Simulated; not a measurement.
# Si2ErAu2, r2SCAN: a self-consistent calculation at fixed positions

Program: an electronic-structure code (development build), plane waves with its own PAW datasets. The cell is a known structure type with other elements put in, then strained and with its atoms displaced. It was generated, and needn't be a real material.

## Input

Lengths are in Å, energies in eV and positions fractional. Keys for the starting density, mixing and convergence are left out.

```yaml
crystal:
  lattice:
    - [0.009672, 4.061455, 0.081117]
    - [4.24311, 0.009672, -0.000391]
    - [2.126864, 1.937404, -4.955596]
  atoms:
    - { symbol: Si, position: [0.40836, 0.373078, 0.229651] }
    - { symbol: Si, position: [0.659471, 0.585185, 0.812733] }
    - { symbol: Er, position: [0.037494, 0.034948, 0.967411] }
    - { symbol: Au, position: [0.744824, 0.225632, 0.511162] }
    - { symbol: Au, position: [0.262927, 0.69715, 0.531967] }
kpoints:
  mp_grid: { grid: [5, 5, 4], shift: [0.5, 0.0, 0.5] }
magnetization:
  spin_polarized: false
scf:
  occupations: { method: cold, width: 0.0673 }
hamiltonian:
  pseudopotentials: { kind: paw }
  xc: r2scan
basis:
  ecutwfc: 500
```

## Result

- Free energy: -39703.5728 eV per cell, -7940.7146 eV per atom (its zero depends on the PAW datasets)
- Energy extrapolated to zero smearing: -39703.5664 eV per cell
- Valence electrons: 68
- k-points at the start of the run: 50
- Spin: not polarised

Electrons near each atom are the smooth valence density's integral over a sphere (radii in Å: Si 1.40, Er 1.40, Au 1.40). The spheres may overlap, only waves up to 11 Å⁻¹ are summed, and the values aren't ionic charges.

| Atom | Electrons |
|---|---|
| Si 1 | 3.89 |
| Si 2 | 3.94 |
| Er 3 | 20.05 |
| Au 4 | 18.17 |
| Au 5 | 18.18 |

Long-wave Fourier components of the smooth valence density, as its integral over the cell times exp(-iG·r), in electrons:

| h k l | d, Å | Re | Im |
|---|---|---|---|
| 0 0 1 | 4.993 | -11.7 | 7.85 |
| 0 1 1 | 3.906 | 14.4 | -0.19 |
| 0 1 0 | 3.905 | 10.9 | -4.71 |
| 1 0 0 | 3.813 | 12.0 | -3.28 |
| 1 0 1 | 3.709 | 16.8 | 0.03 |
| 1 1 1 | 2.940 | -7.09 | -5.95 |
| 1 -1 0 | 2.926 | -5.75 | 5.09 |
| 1 0 -1 | 2.625 | 12.4 | -5.73 |
| 0 1 2 | 2.619 | 14.2 | 2.44 |
| 0 1 -1 | 2.619 | 15.4 | -4.17 |
| 1 1 0 | 2.566 | 31.4 | -1.37 |
| 1 -1 -1 | 2.557 | 32.5 | -5.47 |
| 1 0 2 | 2.525 | 9.23 | 3.24 |
| 1 1 2 | 2.502 | 32.5 | -1.73 |

This state isn't known to be the ground state.
